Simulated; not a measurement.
# Se2Ni2, LDA: a self-consistent calculation at fixed positions

Program: an electronic-structure code (development build), plane waves with its own PAW datasets. The cell is a known structure type with other elements put in, at an estimated volume, with no exact symmetry. It was generated, and needn't be a real material.

## Input

Lengths are in Å, energies in eV and positions fractional. Keys for the starting density, mixing and convergence are left out.

```yaml
crystal:
  lattice:
    - [3.849024, 0.039021, 0.005993]
    - [1.9583, 3.211113, -0.057559]
    - [0.008769, -0.102315, 5.411517]
  atoms:
    - { symbol: Se, position: [0.6535, 0.65846, 0.248926] }
    - { symbol: Se, position: [0.33428, 0.331485, 0.736306] }
    - { symbol: Ni, position: [0.003531, 0.998727, 0.016855], spin: 1.36, spin_axis: [0.0, 0.0, 1.0] }
    - { symbol: Ni, position: [0.003833, 0.984321, 0.503546], spin: 1.36, spin_axis: [1.0, 0.0, 0.0] }
kpoints:
  mp_grid: { grid: [6, 6, 4], shift: [0.0, 0.0, 0.0] }
magnetization:
  noncollinear: true
  spin_orbit: false
scf:
  occupations: { method: fermi_dirac }
hamiltonian:
  pseudopotentials: { kind: paw }
  xc: lda
basis:
  ecutwfc: 420
```

## Result

The moments were held by a constraint that the input above leaves out: spin_locking {"lock_directions": true}.

- Free energy: -22313.9755 eV per cell, -5578.4939 eV per atom (its zero depends on the PAW datasets)
- Energy extrapolated to zero smearing: -22313.9230 eV per cell
- Valence electrons: 68
- k-points at the start of the run: 76
- Spin: spinor wavefunctions, with every site's spin moment under 0.01 μB

Electrons near each atom are the smooth valence density's integral over a sphere (radii in Å: Se 1.40, Ni 1.38). The spheres may overlap, only waves up to 11 Å⁻¹ are summed, and the values aren't ionic charges.

| Atom | Electrons |
|---|---|
| Se 1 | 15.04 |
| Se 2 | 14.99 |
| Ni 3 | 17.58 |
| Ni 4 | 17.66 |

Long-wave Fourier components of the smooth valence density, as its integral over the cell times exp(-iG·r), in electrons:

| h k l | d, Å | Re | Im |
|---|---|---|---|
| 0 0 1 | 5.409 | -1.19 | -1.41 |
| 1 1 0 | 3.326 | 18.2 | 0.14 |
| 1 0 0 | 3.265 | 16.0 | -1.13 |
| 0 1 0 | 3.189 | 16.3 | 1.12 |
| 1 1 -1 | 2.854 | 19.1 | 0.39 |
| 1 0 1 | 2.824 | 17.8 | 0.44 |
| 1 1 1 | 2.812 | -18.2 | -4.40 |
| 0 1 -1 | 2.794 | -17.2 | 0.16 |
| 1 0 -1 | 2.768 | -16.9 | 1.26 |
| 0 0 2 | 2.704 | 5.46 | -5.18 |
| 0 1 1 | 2.703 | 17.6 | -0.89 |
| 1 1 -2 | 2.115 | 27.7 | 3.33 |
| 1 0 2 | 2.106 | 29.1 | -2.31 |
| 0 1 -2 | 2.102 | 30.9 | 3.37 |
